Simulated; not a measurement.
# P2Cu2Th, a composed functional: a self-consistent calculation at fixed positions

Program: an electronic-structure code (development build), plane waves with its own PAW datasets. The cell is strained, with displaced atoms. It was generated, and needn't be a real material.

## Input

Lengths are in Å, energies in eV and positions fractional. Keys for the starting density, mixing and convergence are left out.

```yaml
crystal:
  lattice:
    - [2.008037, 3.569324, 0.025944]
    - [-2.017991, 3.575071, 0.000934]
    - [0.040166, 0.024921, 6.576817]
  atoms:
    - { symbol: P, position: [0.321102, 0.301573, 0.267406] }
    - { symbol: P, position: [0.632282, 0.697217, 0.755001] }
    - { symbol: Cu, position: [0.392519, 0.309432, 0.633806], spin: 1.0 }
    - { symbol: Cu, position: [0.625861, 0.707058, 0.375122], spin: 1.0 }
    - { symbol: Th, position: [0.02744, 0.009836, 0.980885] }
kpoints:
  mp_grid: { grid: [3, 3, 2], shift: [0, 0, 0] }
magnetization:
  spin_polarized: true
scf:
  occupations: { method: fermi_dirac }
hamiltonian:
  pseudopotentials: { kind: paw }
  xc:
    exchange: pbe
    correlation: pbe
    exx: { coeff: 0.315, omega: 0.123 }
basis:
  ecutwfc: 420
```

## Result

The hybrid ran on the mesh above. Its free energy and density were then corrected to a 5×5×3 mesh, by adding the change that a PBE run showed between the two meshes.

- Free energy: -28000.9169 eV per cell, -5600.1834 eV per atom (its zero depends on the PAW datasets)
- Valence electrons: 60
- k-points at the start of the run: 10
- Spin: collinear, with every site's spin moment under 0.01 μB

Electrons near each atom are the smooth valence density's integral over a sphere (radii in Å: P 1.39, Cu 1.40, Th 1.40). The spheres may overlap, only waves up to 11 Å⁻¹ are summed, and the values aren't ionic charges.

| Atom | Electrons |
|---|---|
| P 1 | 4.76 |
| P 2 | 4.93 |
| Cu 3 | 18.66 |
| Cu 4 | 18.63 |
| Th 5 | 8.55 |

Long-wave Fourier components of the smooth valence density, as its integral over the cell times exp(-iG·r), in electrons:

| h k l | d, Å | Re | Im |
|---|---|---|---|
| 0 0 1 | 6.576 | -15.7 | 1.75 |
| 1 1 0 | 3.572 | -10.5 | -0.35 |
| 0 1 0 | 3.512 | -6.37 | 0.20 |
| 1 0 0 | 3.503 | -20.9 | 0.04 |
| 0 0 2 | 3.288 | -1.65 | 1.85 |
| 1 1 1 | 3.149 | -4.25 | 1.38 |
| 1 1 -1 | 3.129 | 28.7 | -4.45 |
| 1 0 1 | 3.110 | 30.3 | -3.04 |
| 0 1 -1 | 3.107 | -6.34 | -0.10 |
| 0 1 1 | 3.089 | 27.0 | -1.68 |
| 1 0 -1 | 3.073 | 7.56 | -0.45 |
| 1 1 2 | 2.428 | 27.7 | -3.92 |
| 1 0 2 | 2.415 | -12.9 | 2.00 |
| 1 1 -2 | 2.410 | -20.2 | 0.61 |

This state isn't known to be the ground state.
